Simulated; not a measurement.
# SrVO3, LDA with spin-orbit coupling: a self-consistent calculation at fixed positions

Program: an electronic-structure code (development build), plane waves with its own PAW datasets. The cell is strained, with displaced atoms. It was generated, and needn't be a real material.

## Input

Lengths are in Å, energies in eV and positions fractional. Keys for the starting density, mixing and convergence are left out.

```yaml
crystal:
  lattice:
    - [3.915433, 0.026857, 0.028661]
    - [0.026857, 3.903966, 0.000999]
    - [0.028661, 0.000999, 3.912995]
  atoms:
    - { symbol: Sr, position: [0.496781, 0.524563, 0.541303] }
    - { symbol: V, position: [0.992128, 0.99727, 0.978279], spin: 2, spin_axis: [0.00732, 0.00026, 0.99997] }
    - { symbol: O, position: [0.521598, 0.985833, 0.957547] }
    - { symbol: O, position: [0.981993, 0.51532, 0.992477] }
    - { symbol: O, position: [0.988804, 0.990528, 0.521782] }
kpoints:
  mp_grid: { grid: [5, 5, 5], shift: [0.0, 0.5, 0.0] }
magnetization:
  noncollinear: true
  spin_orbit: true
scf:
  occupations: { method: fermi_dirac }
hamiltonian:
  pseudopotentials: { kind: paw_fr }
  xc: lda
basis:
  ecutwfc: 420
```

## Result

- Free energy: -7977.5834 eV per cell, -1595.5167 eV per atom (its zero depends on the PAW datasets)
- Energy extrapolated to zero smearing: -7977.5447 eV per cell
- Valence electrons: 41
- k-points at the start of the run: 125
- Spin: spinor wavefunctions, with every site's spin moment under 0.01 μB

Electrons near each atom are the smooth valence density's integral over a sphere (radii in Å: Sr 1.40, V 1.40, O 0.95). The spheres may overlap, only waves up to 11 Å⁻¹ are summed, and the values aren't ionic charges.

| Atom | Electrons |
|---|---|
| Sr 1 | 8.10 |
| V 2 | 13.50 |
| O 3 | 5.69 |
| O 4 | 5.67 |
| O 5 | 5.69 |

Long-wave Fourier components of the smooth valence density, as its integral over the cell times exp(-iG·r), in electrons:

| h k l | d, Å | Re | Im |
|---|---|---|---|
| 1 0 0 | 3.915 | 8.63 | 1.99 |
| 0 0 1 | 3.913 | 8.64 | 5.19 |
| 0 1 0 | 3.904 | 8.71 | 2.36 |
| 1 0 1 | 2.788 | 7.46 | 0.87 |
| 1 1 0 | 2.783 | 7.61 | 0.65 |
| 0 1 1 | 2.764 | 6.97 | 1.53 |
| 0 1 -1 | 2.763 | 7.63 | -1.46 |
| 1 0 -1 | 2.747 | 7.82 | 1.54 |
| 1 -1 0 | 2.745 | 7.70 | 1.08 |
| 1 1 1 | 2.280 | -7.00 | 1.56 |
| 1 -1 1 | 2.258 | -7.02 | 0.77 |
| 1 1 -1 | 2.257 | -6.77 | -0.56 |
| 1 -1 -1 | 2.237 | -6.24 | -1.35 |
| 2 0 0 | 1.957 | 16.1 | 0.90 |

This state isn't known to be the ground state.
